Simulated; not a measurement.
# FeN2C, r2SCAN: a self-consistent calculation at fixed positions

Program: an electronic-structure code (development build), plane waves with its own PAW datasets. The system is an isolated atom, molecule or cluster in a periodic box.

## Input

Lengths are in Å, energies in eV and positions fractional. Keys for the starting density, mixing and convergence are left out.

```yaml
crystal:
  lattice:
    - [16.937061, 0.0, 0.0]
    - [0.0, 16.937061, 0.0]
    - [0.0, 0.0, 16.937061]
  atoms:
    - { symbol: Fe, position: [0.5, 0.5, 0.5], spin: 4 }
    - { symbol: "N", position: [0.5, 0.610960636, 0.566607524] }
    - { symbol: C, position: [0.50000961, 0.610977282, 0.638189884] }
    - { symbol: "N", position: [0.50000961, 0.610977282, 0.709772243] }
kpoints:
  mp_grid: { grid: [1, 1, 1], shift: [0.0, 0.0, 0.0] }
magnetization:
  spin_polarized: true
scf:
  occupations: { method: fermi_dirac }
hamiltonian:
  pseudopotentials: { kind: paw }
  xc: r2scan
basis:
  ecutwfc: 500
```

## Result

- Free energy: -5500.3694 eV per cell, -1375.0923 eV per atom (its zero depends on the PAW datasets)
- Energy extrapolated to zero smearing: -5500.3642 eV per cell
- Valence electrons: 30
- k-points at the start of the run: 1 (the crystal's symmetry wasn't imposed)
- Spin: collinear
- Total spin moment of the cell: about 4.0 μB

Electrons near each atom are the smooth valence density's integral over a sphere (radii in Å: Fe 1.40, N 1.02, C 1.06). The spheres may overlap, only waves up to 11 Å⁻¹ are summed, and the values aren't ionic charges. The spin moments are the program's own, from other spheres that don't overlap.

| Atom | Electrons | Spin moment, μB |
|---|---|---|
| Fe 1 | 14.70 | 3.40 |
| N 2 | 5.21 | -0.06 |
| C 3 | 5.34 | 0.03 |
| N 4 | 5.10 | -0.13 |

Long-wave Fourier components of the smooth valence density, as its integral over the cell times exp(-iG·r), in electrons:

| h k l | d, Å | Re | Im |
|---|---|---|---|
| 0 0 1 | 16.937 | -23.8 | 10.0 |
| 0 1 0 | 16.937 | -26.3 | 9.09 |
| 1 0 0 | 16.937 | -29.6 | 0.00 |
| 0 1 1 | 11.976 | 15.2 | -12.9 |
| 0 1 -1 | 11.976 | 27.9 | 2.23 |
| 1 0 1 | 11.976 | 23.5 | -9.84 |
| 1 0 -1 | 11.976 | 23.5 | 9.84 |
| 1 1 0 | 11.976 | 25.9 | -8.94 |
| 1 -1 0 | 11.976 | 25.9 | 8.94 |
| 1 1 1 | 9.779 | -15.1 | 12.7 |
| 1 1 -1 | 9.779 | -27.5 | -2.19 |
| 1 -1 1 | 9.779 | -27.5 | 2.19 |
| 1 -1 -1 | 9.779 | -15.1 | -12.7 |
| 0 0 2 | 8.469 | 13.2 | -9.49 |

This state isn't known to be the ground state.
